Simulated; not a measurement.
# Ba3Dy4O9, r2SCAN: a self-consistent calculation at fixed positions

Program: an electronic-structure code (development build), plane waves with its own PAW datasets. The cell is strained, with displaced atoms. It was generated, and needn't be a real material.

## Input

Lengths are in Å, energies in eV and positions fractional. Keys for the starting density, mixing and convergence are left out.

```yaml
crystal:
  lattice:
    - [6.291896, 0.01437, 0.103535]
    - [-3.133503, 5.430872, -0.221821]
    - [-2.99944, 1.535506, 8.415523]
  atoms:
    - { symbol: Ba, position: [0.996708, 0.998572, 0.999759] }
    - { symbol: Ba, position: [0.162386, 0.835007, 0.484553] }
    - { symbol: Ba, position: [0.578701, 0.419762, 0.717069] }
    - { symbol: Dy, position: [0.425832, 0.569942, 0.275894] }
    - { symbol: Dy, position: [0.862939, 0.135172, 0.585546] }
    - { symbol: Dy, position: [0.733474, 0.265763, 0.215533] }
    - { symbol: Dy, position: [0.297949, 0.698627, 0.893875] }
    - { symbol: O, position: [0.161359, 0.419349, 0.738838] }
    - { symbol: O, position: [0.582326, 0.001542, 0.737892] }
    - { symbol: O, position: [0.996624, 0.839176, 0.732588] }
    - { symbol: O, position: [0.105073, 0.26409, 0.403575] }
    - { symbol: O, position: [0.725415, 0.438728, 0.406268] }
    - { symbol: O, position: [0.567377, 0.890147, 0.40567] }
    - { symbol: O, position: [0.052978, 0.40862, 0.090605] }
    - { symbol: O, position: [0.577779, 0.545773, 0.093258] }
    - { symbol: O, position: [0.44232, 0.942139, 0.092035] }
kpoints:
  mp_grid: { grid: [4, 4, 2], shift: [0.0, 0.5, 0.5] }
magnetization:
  spin_polarized: false
scf:
  occupations: { method: fermi_dirac }
  lower_state_search: standard
hamiltonian:
  pseudopotentials: { kind: paw }
  xc: r2scan
basis:
  ecutwfc: 500
```

## Result

- Free energy: -65492.6074 eV per cell, -4093.2880 eV per atom (its zero depends on the PAW datasets)
- Energy extrapolated to zero smearing: -65492.1094 eV per cell
- Valence electrons: 164
- k-points at the start of the run: 16
- Spin: not polarised

Electrons near each atom are the smooth valence density's integral over a sphere (radii in Å: Ba 1.40, Dy 1.40, O 0.95). The spheres may overlap, only waves up to 11 Å⁻¹ are summed, and the values aren't ionic charges.

| Atom | Electrons |
|---|---|
| Ba 1 | 7.34 |
| Ba 2 | 7.38 |
| Ba 3 | 7.36 |
| Dy 4 | 17.93 |
| Dy 5 | 17.95 |
| Dy 6 | 17.90 |
| Dy 7 | 17.85 |
| O 8 | 5.69 |
| O 9 | 5.67 |
| O 10 | 5.66 |
| O 11 | 5.66 |
| O 12 | 5.68 |
| O 13 | 5.69 |
| O 14 | 5.66 |
| O 15 | 5.67 |
| O 16 | 5.66 |

Long-wave Fourier components of the smooth valence density, as the integral over the cell of the density times exp(-iG·r), in electrons:

| h k l | d, Å | Re | Im |
|---|---|---|---|
| 0 0 1 | 8.508 | -3.44 | -9.85 |
| 0 1 0 | 5.380 | -9.32 | -5.24 |
| 1 0 0 | 5.333 | -9.19 | 4.78 |
| 1 -1 -1 | 5.245 | -7.89 | -3.31 |
| 1 -1 0 | 5.107 | -21.1 | 35.7 |
| 1 0 -1 | 5.022 | -22.1 | -37.9 |
| 0 1 1 | 4.887 | -23.0 | 36.4 |
| 0 1 -1 | 4.270 | 2.28 | -3.08 |
| 0 0 2 | 4.254 | -14.9 | -3.83 |
| 1 0 1 | 4.142 | 1.99 | 2.11 |
| 1 -1 -2 | 4.017 | 3.33 | -0.69 |
| 1 -1 1 | 3.836 | -7.53 | -3.90 |
| 1 0 -2 | 3.733 | -5.28 | 3.46 |
| 0 1 2 | 3.607 | -5.39 | -3.52 |

This state isn't known to be the ground state. Spin polarisation was switched off, and a magnetic state may lie much lower.
